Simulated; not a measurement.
# HSnSiCa, a composed functional: a self-consistent calculation at fixed positions

Program: an electronic-structure code (development build), plane waves with its own PAW datasets. The cell is a known structure type with other elements put in, then strained and with its atoms displaced. It was generated, and needn't be a real material.

## Input

Lengths are in Å, energies in eV and positions fractional. Keys for the starting density, mixing and convergence are left out.

```yaml
crystal:
  lattice:
    - [2.215161, 3.752475, -0.020757]
    - [-2.331701, 3.819759, -0.082586]
    - [0.070044, -0.067594, 4.941507]
  atoms:
    - { symbol: H, position: [0.665815, 0.642532, 0.957728] }
    - { symbol: Sn, position: [0.301464, 0.334912, 0.436899] }
    - { symbol: Si, position: [0.682071, 0.661833, 0.630957] }
    - { symbol: Ca, position: [0.974581, 0.994872, 0.983965] }
kpoints:
  mp_grid: { grid: [5, 5, 4], shift: [0.0, 0.5, 0.5] }
magnetization:
  spin_polarized: false
scf:
  occupations: { method: fermi_dirac }
  lower_state_search: "off"
hamiltonian:
  pseudopotentials: { kind: paw }
  xc:
    exchange: { pbe: { weight: 1.0, kappa: 1.296, mu: 0.2688 } }
    correlation: lyp
basis:
  ecutwfc: 420
```

## Result

- Free energy: -8569.9856 eV per cell, -2142.4964 eV per atom (its zero depends on the PAW datasets)
- Energy extrapolated to zero smearing: -8569.9449 eV per cell
- Valence electrons: 29
- k-points at the start of the run: 50
- Spin: not polarised

Electrons near each atom are the smooth valence density's integral over a sphere (radii in Å: H 0.66, Sn 1.40, Si 1.40, Ca 1.40). The spheres may overlap, only waves up to 11 Å⁻¹ are summed, and the values aren't ionic charges.

| Atom | Electrons |
|---|---|
| H 1 | 0.71 |
| Sn 2 | 12.34 |
| Si 3 | 3.41 |
| Ca 4 | 8.42 |

Long-wave Fourier components of the smooth valence density, as its integral over the cell times exp(-iG·r), in electrons:

| h k l | d, Å | Re | Im |
|---|---|---|---|
| 0 0 1 | 4.939 | -3.63 | -1.43 |
| 0 1 0 | 3.948 | 0.14 | -6.10 |
| 1 0 0 | 3.846 | 2.28 | -5.87 |
| 1 1 0 | 3.784 | -1.26 | 6.38 |
| 0 1 -1 | 3.142 | 13.5 | 5.06 |
| 1 0 1 | 3.048 | 3.84 | 9.19 |
| 1 1 -1 | 3.043 | 7.51 | -6.81 |
| 0 1 1 | 3.029 | 5.76 | 8.26 |
| 1 0 -1 | 3.021 | 12.0 | 6.79 |
| 1 1 1 | 2.966 | 13.5 | -2.50 |
| 0 0 2 | 2.469 | 9.77 | 5.40 |
| 1 -1 0 | 2.272 | 11.1 | 1.69 |
| 1 2 0 | 2.234 | 10.7 | 2.17 |
| 2 1 0 | 2.178 | 9.87 | 3.66 |

This state isn't known to be the ground state.
